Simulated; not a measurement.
# K2AgSe2O6, a composed functional: a self-consistent calculation at fixed positions

Program: an electronic-structure code (development build), plane waves with its own PAW datasets. The cell is a known structure type with other elements put in, at an estimated volume. It was generated, and needn't be a real material.

## Input

Lengths are in Å, energies in eV and positions fractional. Keys for the starting density, mixing and convergence are left out.

```yaml
crystal:
  lattice:
    - [2.828198, 4.898579, 0.0]
    - [-2.828198, 4.898579, 0.0]
    - [0.0, -3.26572, 6.268203]
  atoms:
    - { symbol: K, position: [0.19504, 0.19504, 0.58512] }
    - { symbol: K, position: [0.80496, 0.80496, 0.41488] }
    - { symbol: Ag, position: [0.0, 0.0, 0.0] }
    - { symbol: Se, position: [0.62803, 0.62803, 0.88409] }
    - { symbol: Se, position: [0.37197, 0.37197, 0.11591] }
    - { symbol: O, position: [0.74849, 0.27419, 0.77117] }
    - { symbol: O, position: [0.74849, 0.74849, 0.77117] }
    - { symbol: O, position: [0.27419, 0.74849, 0.77117] }
    - { symbol: O, position: [0.25151, 0.72581, 0.22883] }
    - { symbol: O, position: [0.72581, 0.25151, 0.22883] }
    - { symbol: O, position: [0.25151, 0.25151, 0.22883] }
kpoints:
  mp_grid: { grid: [4, 4, 3], shift: [0.5, 0.5, 0.0] }
magnetization:
  spin_polarized: false
scf:
  occupations: { method: fermi_dirac, width: 0.0517 }
  lower_state_search: "off"
hamiltonian:
  pseudopotentials: { kind: paw }
  xc: { exchange: b88, correlation: lyp }
basis:
  ecutwfc: 420
```

## Result

- Free energy: -25065.2022 eV per cell, -2278.6547 eV per atom (its zero depends on the PAW datasets)
- Energy extrapolated to zero smearing: -25065.1705 eV per cell
- Valence electrons: 105
- k-points at the start of the run: 16
- Spin: not polarised

Electrons near each atom are the smooth valence density's integral over a sphere (radii in Å: K 1.40, Ag 1.40, Se 1.40, O 0.95). The spheres may overlap, only waves up to 11 Å⁻¹ are summed, and the values aren't ionic charges.

| Atom | Electrons |
|---|---|
| K 1 | 7.84 |
| K 2 | 7.84 |
| Ag 3 | 18.05 |
| Se 4 | 16.83 |
| Se 5 | 16.83 |
| O 6 | 5.74 |
| O 7 | 5.74 |
| O 8 | 5.74 |
| O 9 | 5.74 |
| O 10 | 5.74 |
| O 11 | 5.74 |

Long-wave Fourier components of the smooth valence density, as its integral over the cell times exp(-iG·r), in electrons:

| h k l | d, Å | Re | Im |
|---|---|---|---|
| 0 0 1 | 6.268 | 29.7 | 0.00 |
| 0 1 0 | 4.740 | 0.35 | 0.00 |
| 1 0 0 | 4.740 | 0.35 | 0.00 |
| 1 1 -1 | 4.740 | 0.35 | 0.00 |
| 1 1 0 | 4.344 | 14.6 | 0.00 |
| 0 1 -1 | 4.344 | 14.6 | 0.00 |
| 1 0 -1 | 4.344 | 14.6 | 0.00 |
| 0 1 1 | 3.392 | -16.7 | 0.00 |
| 1 0 1 | 3.392 | -16.7 | 0.00 |
| 1 1 -2 | 3.392 | -16.7 | 0.00 |
| 0 0 2 | 3.134 | -5.97 | 0.00 |
| 1 1 1 | 2.983 | 39.5 | 0.00 |
| 0 1 -2 | 2.983 | 39.5 | 0.00 |
| 1 0 -2 | 2.983 | 39.5 | 0.00 |

This state isn't known to be the ground state.
